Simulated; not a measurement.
# Gd4Ge4Ti4, PBE: a self-consistent calculation at fixed positions

Program: an electronic-structure code (development build), plane waves with its own PAW datasets. The cell matches entry 1522160 of the Crystallography Open Database, at 1.030 times its volume per atom.

## Input

Lengths are in Å, energies in eV and positions fractional. Keys for the starting density, mixing and convergence are left out.

```yaml
crystal:
  lattice:
    - [0.0, 0.0, 15.62855575]
    - [-4.10735614, 4.10735614, 0.0]
    - [2.05367807, 2.05367807, -7.81427788]
  atoms:
    - { symbol: Gd, position: [0.3252, 0.0, 0.0], spin: 7.0 }
    - { symbol: Gd, position: [0.8252, 0.5, 0.0], spin: 7.0 }
    - { symbol: Gd, position: [0.1748, 0.5, 0.0], spin: 7.0 }
    - { symbol: Gd, position: [0.6748, 0.0, 0.0], spin: 7.0 }
    - { symbol: Ge, position: [0.1214, 0.0, 0.0] }
    - { symbol: Ge, position: [0.6214, 0.5, 0.0] }
    - { symbol: Ge, position: [0.3786, 0.5, 0.0] }
    - { symbol: Ge, position: [0.8786, 0.0, 0.0] }
    - { symbol: Ti, position: [0.25, 0.75, 0.5], spin: 1.0 }
    - { symbol: Ti, position: [0.75, 0.25, 0.5], spin: 1.0 }
    - { symbol: Ti, position: [0.25, 0.25, 0.5], spin: 1.0 }
    - { symbol: Ti, position: [0.75, 0.75, 0.5], spin: 1.0 }
kpoints:
  mp_grid: { grid: [4, 3, 6], shift: [0.5, 0.0, 0.0] }
magnetization:
  spin_polarized: true
scf:
  occupations: { method: fermi_dirac, width: 0.01 }
hamiltonian:
  pseudopotentials: { kind: paw }
  xc: pbe
basis:
  ecutwfc: 420
```

## Result

- Free energy: -64515.6591 eV per cell, -5376.3049 eV per atom (its zero depends on the PAW datasets)
- Energy extrapolated to zero smearing: -64515.6579 eV per cell
- Valence electrons: 176
- k-points at the start of the run: 24
- Spin: collinear
- Total spin moment of the cell: about 35.1 μB

Electrons near each atom are the smooth valence density's integral over a sphere (radii in Å: Gd 1.40, Ge 1.40, Ti 1.40). The spheres may overlap, only waves up to 11 Å⁻¹ are summed, and the values aren't ionic charges. The spin moments are the program's own, from other spheres that don't overlap.

| Atom | Electrons | Spin moment, μB |
|---|---|---|
| Gd 1 | 15.73 | 7.21 |
| Gd 2 | 15.73 | 7.21 |
| Gd 3 | 15.73 | 7.21 |
| Gd 4 | 15.73 | 7.21 |
| Ge 5 | 13.14 | -0.06 |
| Ge 6 | 13.14 | -0.06 |
| Ge 7 | 13.14 | -0.06 |
| Ge 8 | 13.14 | -0.06 |
| Ti 9 | 10.78 | 0.84 |
| Ti 10 | 10.78 | 0.84 |
| Ti 11 | 10.78 | 0.84 |
| Ti 12 | 10.78 | 0.84 |

Long-wave Fourier components of the smooth valence density, as its integral over the cell times exp(-iG·r), in electrons:

| h k l | d, Å | Re | Im |
|---|---|---|---|
| 2 0 -1 | 7.814 | 8.26 | 0.00 |
| 1 -1 0 | 3.973 | 8.98 | 0.00 |
| 1 -1 -1 | 3.973 | 8.98 | 0.00 |
| 1 1 0 | 3.973 | 8.98 | 0.00 |
| 1 1 -1 | 3.973 | 8.98 | 0.00 |
| 4 0 -2 | 3.907 | -25.4 | 0.00 |
| 3 -1 -1 | 3.225 | 16.8 | 0.00 |
| 3 1 -1 | 3.225 | 16.8 | 0.00 |
| 3 -1 -2 | 3.225 | 16.8 | 0.00 |
| 3 1 -2 | 3.225 | 16.8 | 0.00 |
| 0 0 1 | 2.904 | 50.3 | 0.00 |
| 0 2 0 | 2.904 | 50.3 | 0.00 |
| 2 0 0 | 2.722 | -47.3 | 0.00 |
| 2 0 -2 | 2.722 | -47.3 | 0.00 |

This state isn't known to be the ground state.
